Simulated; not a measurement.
# SmZn, r2SCAN: a self-consistent calculation at fixed positions

Program: an electronic-structure code (development build), plane waves with its own PAW datasets. The cell is a known structure type with other elements put in, then strained and with its atoms displaced. It was generated, and needn't be a real material.

## Input

Lengths are in Å, energies in eV and positions fractional. Keys for the starting density, mixing and convergence are left out.

```yaml
crystal:
  lattice:
    - [-0.015606, 2.690811, 2.721268]
    - [2.760016, -0.102502, 2.808164]
    - [2.695683, 2.713374, -0.038169]
  atoms:
    - { symbol: Sm, position: [0.504306, 0.50702, 0.501864] }
    - { symbol: Zn, position: [0.041581, 0.978567, 0.99887] }
kpoints:
  mp_grid: { grid: [6, 6, 6], shift: [0.5, 0.5, 0.5] }
magnetization:
  spin_polarized: false
scf:
  occupations: { method: methfessel_paxton, width: 0.0197 }
hamiltonian:
  pseudopotentials: { kind: paw }
  xc: r2scan
basis:
  ecutwfc: 500
```

## Result

- Free energy: -11577.7376 eV per cell, -5788.8688 eV per atom (its zero depends on the PAW datasets)
- Energy extrapolated to zero smearing: -11577.7376 eV per cell
- Valence electrons: 28
- k-points at the start of the run: 108
- Spin: not polarised

Electrons near each atom are the smooth valence density's integral over a sphere (radii in Å: Sm 1.40, Zn 1.40). The spheres may overlap, only waves up to 11 Å⁻¹ are summed, and the values aren't ionic charges.

| Atom | Electrons |
|---|---|
| Sm 1 | 13.89 |
| Zn 2 | 11.57 |

Long-wave Fourier components of the smooth valence density, as its integral over the cell times exp(-iG·r), in electrons:

| h k l | d, Å | Re | Im |
|---|---|---|---|
| 0 1 0 | 3.281 | -0.61 | 1.62 |
| 0 0 1 | 3.180 | -0.43 | 0.17 |
| 1 0 0 | 3.148 | -0.68 | -2.02 |
| 1 1 1 | 3.123 | -0.40 | -0.29 |
| 1 1 0 | 2.781 | 15.9 | -1.59 |
| 1 0 1 | 2.750 | 15.6 | -2.34 |
| 0 1 1 | 2.735 | 15.7 | 0.72 |
| 0 1 -1 | 2.001 | 11.4 | 0.64 |
| 1 -1 0 | 1.968 | 10.7 | -2.31 |
| 1 2 1 | 1.966 | 11.2 | -0.54 |
| 1 0 -1 | 1.934 | 10.8 | -1.70 |
| 2 1 1 | 1.913 | 10.4 | -2.79 |
| 1 1 2 | 1.912 | 10.8 | -1.13 |
| 1 2 0 | 1.707 | 1.81 | 0.48 |

This state isn't known to be the ground state.
